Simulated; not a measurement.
# Cd2Rh4O8, r2SCAN: a self-consistent calculation at fixed positions

Program: an electronic-structure code (development build), plane waves with its own PAW datasets. The cell is strained, with displaced atoms. It was generated, and needn't be a real material.

## Input

Lengths are in Å, energies in eV and positions fractional. Keys for the starting density, mixing and convergence are left out.

```yaml
crystal:
  lattice:
    - [0.005204, 4.339126, 4.34857]
    - [4.346629, 0.003541, 4.350232]
    - [4.34407, 4.338231, 0.006099]
  atoms:
    - { symbol: Cd, position: [0.013159, 0.997772, 0.977596] }
    - { symbol: Cd, position: [0.264771, 0.246009, 0.23532] }
    - { symbol: Rh, position: [0.615338, 0.614105, 0.639542] }
    - { symbol: Rh, position: [0.13452, 0.63424, 0.61593] }
    - { symbol: Rh, position: [0.6291, 0.630808, 0.101478] }
    - { symbol: Rh, position: [0.643448, 0.108855, 0.621658] }
    - { symbol: O, position: [0.386626, 0.386015, 0.399148] }
    - { symbol: O, position: [0.417213, 0.862777, 0.861099] }
    - { symbol: O, position: [0.408891, 0.402852, 0.812677] }
    - { symbol: O, position: [0.863607, 0.424508, 0.857401] }
    - { symbol: O, position: [0.827359, 0.415706, 0.393377] }
    - { symbol: O, position: [0.851151, 0.874093, 0.848421] }
    - { symbol: O, position: [0.378613, 0.82034, 0.402412] }
    - { symbol: O, position: [0.871995, 0.864231, 0.41945] }
kpoints:
  mp_grid: { grid: [4, 4, 4], shift: [0.0, 0.5, 0.0] }
magnetization:
  spin_polarized: false
scf:
  occupations: { method: fermi_dirac, width: 0.0194 }
  lower_state_search: "off"
hamiltonian:
  pseudopotentials: { kind: paw }
  xc: r2scan
basis:
  ecutwfc: 500
```

## Result

- Free energy: -46738.1412 eV per cell, -3338.4387 eV per atom (its zero depends on the PAW datasets)
- Energy extrapolated to zero smearing: -46738.1412 eV per cell
- Valence electrons: 156
- k-points at the start of the run: 32
- Spin: not polarised

Electrons near each atom are the smooth valence density's integral over a sphere (radii in Å: Cd 1.40, Rh 1.40, O 0.95). The spheres may overlap, only waves up to 11 Å⁻¹ are summed, and the values aren't ionic charges.

| Atom | Electrons |
|---|---|
| Cd 1 | 18.96 |
| Cd 2 | 18.87 |
| Rh 3 | 17.01 |
| Rh 4 | 16.90 |
| Rh 5 | 16.66 |
| Rh 6 | 16.81 |
| O 7 | 5.70 |
| O 8 | 5.79 |
| O 9 | 5.83 |
| O 10 | 5.75 |
| O 11 | 5.71 |
| O 12 | 5.82 |
| O 13 | 5.78 |
| O 14 | 5.74 |

Long-wave Fourier components of the smooth valence density, as its integral over the cell times exp(-iG·r), in electrons:

| h k l | d, Å | Re | Im |
|---|---|---|---|
| 1 1 1 | 5.019 | -7.69 | -5.86 |
| 0 1 0 | 5.014 | -6.11 | 9.52 |
| 1 0 0 | 5.011 | -8.51 | 6.01 |
| 0 0 1 | 5.010 | -5.77 | 12.5 |
| 1 1 0 | 4.346 | 3.73 | 0.01 |
| 0 1 1 | 4.343 | -2.32 | 0.22 |
| 1 0 1 | 4.337 | -4.05 | 0.76 |
| 1 2 1 | 3.075 | 28.4 | -4.19 |
| 2 1 1 | 3.072 | 28.3 | -2.62 |
| 1 1 2 | 3.070 | 28.9 | 1.85 |
| 1 0 -1 | 3.069 | 28.2 | -0.47 |
| 0 1 -1 | 3.068 | 28.9 | -1.57 |
| 1 -1 0 | 3.068 | 28.8 | -1.24 |
| 2 2 1 | 2.622 | 23.5 | -24.1 |

This state isn't known to be the ground state.
